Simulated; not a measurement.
# Al4Cd6Be, r2SCAN: a self-consistent calculation at fixed positions

Program: an electronic-structure code (development build), plane waves with its own PAW datasets. The cell is a crystal's, with a point defect. It was generated, and needn't be a real material.

## Input

Lengths are in Å, energies in eV and positions fractional. Keys for the starting density, mixing and convergence are left out.

```yaml
crystal:
  lattice:
    - [6.169359, 0.066135, -0.010183]
    - [-3.027405, 5.313842, -0.014508]
    - [-0.047456, -3.58521, 5.796898]
  atoms:
    - { symbol: Al, position: [0.380646, 0.717237, 0.092607] }
    - { symbol: Al, position: [0.164002, 0.334256, 0.490632] }
    - { symbol: Al, position: [0.669372, 0.367139, 0.977769] }
    - { symbol: Al, position: [0.80193, 0.681837, 0.572745] }
    - { symbol: Cd, position: [0.594474, 0.476388, 0.726375] }
    - { symbol: Cd, position: [0.281386, 0.796176, 0.737213] }
    - { symbol: Cd, position: [0.915174, 0.169187, 0.734375] }
    - { symbol: Cd, position: [0.432837, 0.488006, 0.23253] }
    - { symbol: Cd, position: [0.760885, 0.235373, 0.24682] }
    - { symbol: Cd, position: [0.110145, 0.854399, 0.300932] }
    - { symbol: Be, position: [0.519126, 0.953737, 0.49244] }
kpoints:
  mp_grid: { grid: [4, 4, 3], shift: [0.5, 0.5, 0.0] }
magnetization:
  spin_polarized: false
scf:
  occupations: { method: fermi_dirac }
  lower_state_search: "off"
hamiltonian:
  pseudopotentials: { kind: paw }
  xc: r2scan
basis:
  ecutwfc: 500
```

## Result

- Free energy: -51851.4092 eV per cell, -4713.7645 eV per atom (its zero depends on the PAW datasets)
- Energy extrapolated to zero smearing: -51851.3535 eV per cell
- Valence electrons: 134
- k-points at the start of the run: 24
- Spin: not polarised

Electrons near each atom are the smooth valence density's integral over a sphere (radii in Å: Al 1.40, Cd 1.40, Be 1.31). The spheres may overlap, only waves up to 11 Å⁻¹ are summed, and the values aren't ionic charges.

| Atom | Electrons |
|---|---|
| Al 1 | 2.66 |
| Al 2 | 2.65 |
| Al 3 | 2.71 |
| Al 4 | 3.12 |
| Cd 5 | 19.36 |
| Cd 6 | 19.06 |
| Cd 7 | 19.13 |
| Cd 8 | 19.30 |
| Cd 9 | 19.07 |
| Cd 10 | 19.06 |
| Be 11 | 2.13 |

Long-wave Fourier components of the smooth valence density, as its integral over the cell times exp(-iG·r), in electrons:

| h k l | d, Å | Re | Im |
|---|---|---|---|
| 0 0 1 | 5.784 | -10.6 | 0.53 |
| 1 0 0 | 5.141 | -6.02 | 1.31 |
| 0 1 -1 | 5.119 | -0.92 | -5.99 |
| 1 -1 0 | 5.062 | -6.81 | -3.88 |
| 1 0 -1 | 4.593 | -3.30 | 2.46 |
| 0 1 0 | 4.537 | -9.92 | -4.86 |
| 1 -1 1 | 4.521 | -10.4 | 2.31 |
| 0 1 -2 | 3.380 | 14.9 | -4.16 |
| 1 0 1 | 3.370 | -7.03 | 1.66 |
| 1 -1 -1 | 3.354 | 9.35 | 6.94 |
| 1 1 -1 | 3.115 | -32.7 | 4.41 |
| 2 -1 0 | 3.084 | -28.3 | 5.43 |
| 1 -2 1 | 3.058 | -46.3 | -0.19 |
| 1 0 -2 | 2.927 | -1.70 | -11.9 |

This state isn't known to be the ground state.
